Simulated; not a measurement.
# Si6Ho, PBE: a self-consistent calculation at fixed positions

Program: an electronic-structure code (development build), plane waves with its own PAW datasets. The cell is a known structure type with other elements put in, then strained and with its atoms displaced. It was generated, and needn't be a real material.

## Input

Lengths are in Å, energies in eV and positions fractional. Keys for the starting density, mixing and convergence are left out.

```yaml
crystal:
  lattice:
    - [5.240574, -0.0018, -0.026357]
    - [-0.0018, 5.223145, 0.047962]
    - [-0.026357, 0.047962, 5.224227]
  atoms:
    - { symbol: Si, position: [0.198108, 0.500272, 0.489677] }
    - { symbol: Si, position: [0.474951, 0.185473, 0.463592] }
    - { symbol: Si, position: [0.808384, 0.472685, 0.512618] }
    - { symbol: Si, position: [0.480387, 0.779001, 0.500494] }
    - { symbol: Si, position: [0.492825, 0.523624, 0.213489] }
    - { symbol: Si, position: [0.506826, 0.474127, 0.758265] }
    - { symbol: Ho, position: [0.988066, 0.025484, 0.989046] }
kpoints:
  mp_grid: { grid: [4, 4, 4], shift: [0.5, 0.5, 0.0] }
magnetization:
  spin_polarized: false
scf:
  occupations: { method: fermi_dirac }
  lower_state_search: "off"
hamiltonian:
  pseudopotentials: { kind: paw }
  xc: pbe
basis:
  ecutwfc: 420
```

## Result

- Free energy: -15121.9727 eV per cell, -2160.2818 eV per atom (its zero depends on the PAW datasets)
- Energy extrapolated to zero smearing: -15121.5594 eV per cell
- Valence electrons: 45
- k-points at the start of the run: 32
- Spin: not polarised

Electrons near each atom are the smooth valence density's integral over a sphere (radii in Å: Si 1.40, Ho 1.40). The spheres may overlap, only waves up to 11 Å⁻¹ are summed, and the values aren't ionic charges.

| Atom | Electrons |
|---|---|
| Si 1 | 4.61 |
| Si 2 | 4.26 |
| Si 3 | 4.28 |
| Si 4 | 4.60 |
| Si 5 | 4.32 |
| Si 6 | 4.47 |
| Ho 7 | 18.78 |

Long-wave Fourier components of the smooth valence density, as its integral over the cell times exp(-iG·r), in electrons:

| h k l | d, Å | Re | Im |
|---|---|---|---|
| 1 0 0 | 5.240 | 8.73 | 0.51 |
| 0 0 1 | 5.223 | 7.57 | 0.72 |
| 0 1 0 | 5.223 | 8.31 | -3.12 |
| 0 1 1 | 3.728 | 17.6 | -1.48 |
| 1 0 -1 | 3.718 | 17.7 | 0.26 |
| 1 -1 0 | 3.700 | 15.9 | 3.73 |
| 1 1 0 | 3.698 | 16.9 | -1.64 |
| 1 0 1 | 3.681 | 16.4 | 3.08 |
| 0 1 -1 | 3.660 | 16.7 | -3.07 |
| 1 -1 -1 | 3.048 | 14.9 | 2.12 |
| 1 1 1 | 3.027 | 15.1 | 0.15 |
| 1 1 -1 | 3.010 | 14.6 | -2.08 |
| 1 -1 1 | 2.991 | 14.9 | 4.00 |
| 2 0 0 | 2.620 | 14.1 | 2.34 |

This state isn't known to be the ground state.
